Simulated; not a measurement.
# O2Zn2F2Ca2, PBE: a self-consistent calculation at fixed positions

Program: an electronic-structure code (development build), plane waves with its own PAW datasets. The cell is a known structure type with other elements put in, at an estimated volume. It was generated, and needn't be a real material.

## Input

Lengths are in Å, energies in eV and positions fractional. Keys for the starting density, mixing and convergence are left out.

```yaml
crystal:
  lattice:
    - [2.466082, 2.466082, 0.0]
    - [2.466082, -2.466082, 0.0]
    - [0.0, 0.0, -12.505244]
  atoms:
    - { symbol: O, position: [0.25, 0.25, 0.0] }
    - { symbol: O, position: [0.75, 0.75, 0.0] }
    - { symbol: Zn, position: [0.25, 0.75, 0.9051] }
    - { symbol: Zn, position: [0.75, 0.25, 0.0949] }
    - { symbol: F, position: [0.25, 0.25, 0.5] }
    - { symbol: F, position: [0.75, 0.75, 0.5] }
    - { symbol: Ca, position: [0.25, 0.75, 0.5994] }
    - { symbol: Ca, position: [0.75, 0.25, 0.4006] }
kpoints:
  mp_grid: { grid: [5, 5, 2], shift: [0.5, 0.5, 0.5] }
magnetization:
  spin_polarized: false
scf:
  occupations: { method: fermi_dirac }
  lower_state_search: "off"
hamiltonian:
  pseudopotentials: { kind: paw }
  xc: pbe
basis:
  ecutwfc: 420
```

## Result

- Free energy: -13023.5045 eV per cell, -1627.9381 eV per atom (its zero depends on the PAW datasets)
- Energy extrapolated to zero smearing: -13023.4250 eV per cell
- Valence electrons: 70
- k-points at the start of the run: 6
- Spin: not polarised

Electrons near each atom are the smooth valence density's integral over a sphere (radii in Å: O 0.95, Zn 1.40, F 0.96, Ca 1.40). The spheres may overlap, only waves up to 11 Å⁻¹ are summed, and the values aren't ionic charges.

| Atom | Electrons |
|---|---|
| O 1 | 5.54 |
| O 2 | 5.54 |
| Zn 3 | 11.17 |
| Zn 4 | 11.17 |
| F 5 | 6.83 |
| F 6 | 6.83 |
| Ca 7 | 8.79 |
| Ca 8 | 8.79 |

Long-wave Fourier components of the smooth valence density, as its integral over the cell times exp(-iG·r), in electrons:

| h k l | d, Å | Re | Im |
|---|---|---|---|
| 0 0 1 | 12.505 | 2.04 | 0.00 |
| 0 0 2 | 6.253 | 37.8 | 0.00 |
| 0 0 3 | 4.168 | -1.97 | 0.00 |
| 0 1 1 | 3.359 | -17.0 | 0.00 |
| 0 1 -1 | 3.359 | 17.0 | 0.00 |
| 1 0 1 | 3.359 | 17.0 | 0.00 |
| 1 0 -1 | 3.359 | -17.0 | 0.00 |
| 0 0 4 | 3.126 | -1.19 | 0.00 |
| 0 1 2 | 3.046 | -4.88 | 0.00 |
| 0 1 -2 | 3.046 | 4.88 | 0.00 |
| 1 0 2 | 3.046 | 4.88 | 0.00 |
| 1 0 -2 | 3.046 | -4.88 | 0.00 |
| 0 1 3 | 2.675 | -25.2 | 0.00 |
| 0 1 -3 | 2.675 | 25.2 | 0.00 |

This state isn't known to be the ground state.
